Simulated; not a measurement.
# Pd4Eu2Ni, PBE: a self-consistent calculation at fixed positions

Program: an electronic-structure code (development build), plane waves with its own PAW datasets. The cell is a crystal's, with a point defect. It was generated, and needn't be a real material.

## Input

Lengths are in Å, energies in eV and positions fractional. Keys for the starting density, mixing and convergence are left out.

```yaml
crystal:
  lattice:
    - [-2.31878, 2.100091, 4.69026]
    - [4.469828, -0.063703, -0.044646]
    - [2.191373, 6.587705, -4.868298]
  atoms:
    - { symbol: Pd, position: [0.132225, 0.273618, 0.636457] }
    - { symbol: Pd, position: [0.621486, 0.240235, 0.11797] }
    - { symbol: Pd, position: [0.391205, 0.738943, 0.88422] }
    - { symbol: Pd, position: [0.872582, 0.73745, 0.372788] }
    - { symbol: Eu, position: [0.007987, 0.005618, 0.994333] }
    - { symbol: Eu, position: [0.529335, 0.028496, 0.517699] }
    - { symbol: Ni, position: [0.865877, 0.607127, 0.670512] }
kpoints:
  mp_grid: { grid: [4, 5, 3], shift: [0.0, 0.5, 0.5] }
magnetization:
  spin_polarized: false
scf:
  occupations: { method: fermi_dirac }
  lower_state_search: "off"
hamiltonian:
  pseudopotentials: { kind: paw }
  xc: pbe
basis:
  ecutwfc: 420
```

## Result

- Free energy: -51251.5527 eV per cell, -7321.6504 eV per atom (its zero depends on the PAW datasets)
- Energy extrapolated to zero smearing: -51250.5799 eV per cell
- Valence electrons: 124
- k-points at the start of the run: 31
- Spin: not polarised

Electrons near each atom are the smooth valence density's integral over a sphere (radii in Å: Pd 1.40, Eu 1.40, Ni 1.38). The spheres may overlap, only waves up to 11 Å⁻¹ are summed, and the values aren't ionic charges.

| Atom | Electrons |
|---|---|
| Pd 1 | 17.12 |
| Pd 2 | 17.03 |
| Pd 3 | 17.05 |
| Pd 4 | 17.09 |
| Eu 5 | 14.61 |
| Eu 6 | 14.64 |
| Ni 7 | 17.39 |

Long-wave Fourier components of the smooth valence density, as its integral over the cell times exp(-iG·r), in electrons:

| h k l | d, Å | Re | Im |
|---|---|---|---|
| 0 0 1 | 8.014 | -5.92 | 17.9 |
| 1 0 0 | 4.986 | 8.92 | 14.5 |
| 1 0 -1 | 4.708 | -28.9 | -16.5 |
| 1 -1 -1 | 4.071 | 14.8 | 8.81 |
| 0 0 2 | 4.007 | 15.6 | -14.5 |
| 0 1 0 | 4.003 | 8.24 | 7.02 |
| 1 -1 0 | 3.932 | -1.09 | -12.9 |
| 1 0 1 | 3.878 | 6.85 | -0.15 |
| 0 1 1 | 3.813 | 1.63 | -13.9 |
| 1 0 -2 | 3.511 | -16.3 | 1.73 |
| 1 -1 -2 | 3.388 | 9.24 | 0.59 |
| 0 1 -1 | 3.386 | 13.5 | 6.77 |
| 1 -1 1 | 3.160 | -15.4 | 7.96 |
| 0 1 2 | 3.068 | -14.7 | 1.86 |

This state isn't known to be the ground state.
